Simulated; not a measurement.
# CdTi3N, PBE0: a self-consistent calculation at fixed positions

Program: an electronic-structure code (development build), plane waves with its own PAW datasets. The cell is a known structure type with other elements put in, at an estimated volume. It was generated, and needn't be a real material.

## Input

Lengths are in Å, energies in eV and positions fractional. Keys for the starting density, mixing and convergence are left out.

```yaml
crystal:
  lattice:
    - [4.049259, 0.0, 0.0]
    - [0.0, 4.049259, 0.0]
    - [0.0, 0.0, 4.049259]
  atoms:
    - { symbol: Cd, position: [0.0, 0.0, 0.0] }
    - { symbol: Ti, position: [0.0, 0.5, 0.5], spin: 1.0 }
    - { symbol: Ti, position: [0.5, 0.0, 0.5], spin: 1.0 }
    - { symbol: Ti, position: [0.5, 0.5, 0.0], spin: 1.0 }
    - { symbol: "N", position: [0.5, 0.5, 0.5] }
kpoints:
  mp_grid: { grid: [5, 5, 5], shift: [0, 0, 0] }
magnetization:
  spin_polarized: true
scf:
  occupations: { method: fermi_dirac, width: 0.0231 }
hamiltonian:
  pseudopotentials: { kind: paw }
  xc: pbe0
basis:
  ecutwfc: 420
```

## Result

- Free energy: -16142.9313 eV per cell, -3228.5863 eV per atom (its zero depends on the PAW datasets)
- Energy extrapolated to zero smearing: -16142.9305 eV per cell
- Valence electrons: 61
- k-points at the start of the run: 10
- Spin: collinear
- Total spin moment of the cell: about -1.3 μB

Electrons near each atom are the smooth valence density's integral over a sphere (radii in Å: Cd 1.40, Ti 1.40, N 1.02). The spheres may overlap, only waves up to 11 Å⁻¹ are summed, and the values aren't ionic charges. The spin moments are the program's own, from other spheres that don't overlap.

| Atom | Electrons | Spin moment, μB |
|---|---|---|
| Cd 1 | 19.24 | 0.02 |
| Ti 2 | 11.38 | -0.26 |
| Ti 3 | 11.38 | -0.26 |
| Ti 4 | 11.38 | -0.26 |
| N 5 | 5.24 | 0.05 |

Long-wave Fourier components of the smooth valence density, as its integral over the cell times exp(-iG·r), in electrons:

| h k l | d, Å | Re | Im |
|---|---|---|---|
| 0 0 1 | 4.049 | 2.97 | 0.00 |
| 0 1 0 | 4.049 | 2.97 | 0.00 |
| 1 0 0 | 4.049 | 2.97 | 0.00 |
| 0 1 1 | 2.863 | 9.33 | 0.00 |
| 0 1 -1 | 2.863 | 9.33 | 0.00 |
| 1 0 1 | 2.863 | 9.33 | 0.00 |
| 1 0 -1 | 2.863 | 9.33 | 0.00 |
| 1 1 0 | 2.863 | 9.33 | 0.00 |
| 1 -1 0 | 2.863 | 9.33 | 0.00 |
| 1 1 1 | 2.338 | 25.4 | 0.00 |
| 1 1 -1 | 2.338 | 25.4 | 0.00 |
| 1 -1 1 | 2.338 | 25.4 | 0.00 |
| 1 -1 -1 | 2.338 | 25.4 | 0.00 |
| 0 0 2 | 2.025 | 26.0 | 0.00 |

This state isn't known to be the ground state. A hybrid can settle in a wrong state on a partly filled d or f shell, so these values are doubtful.
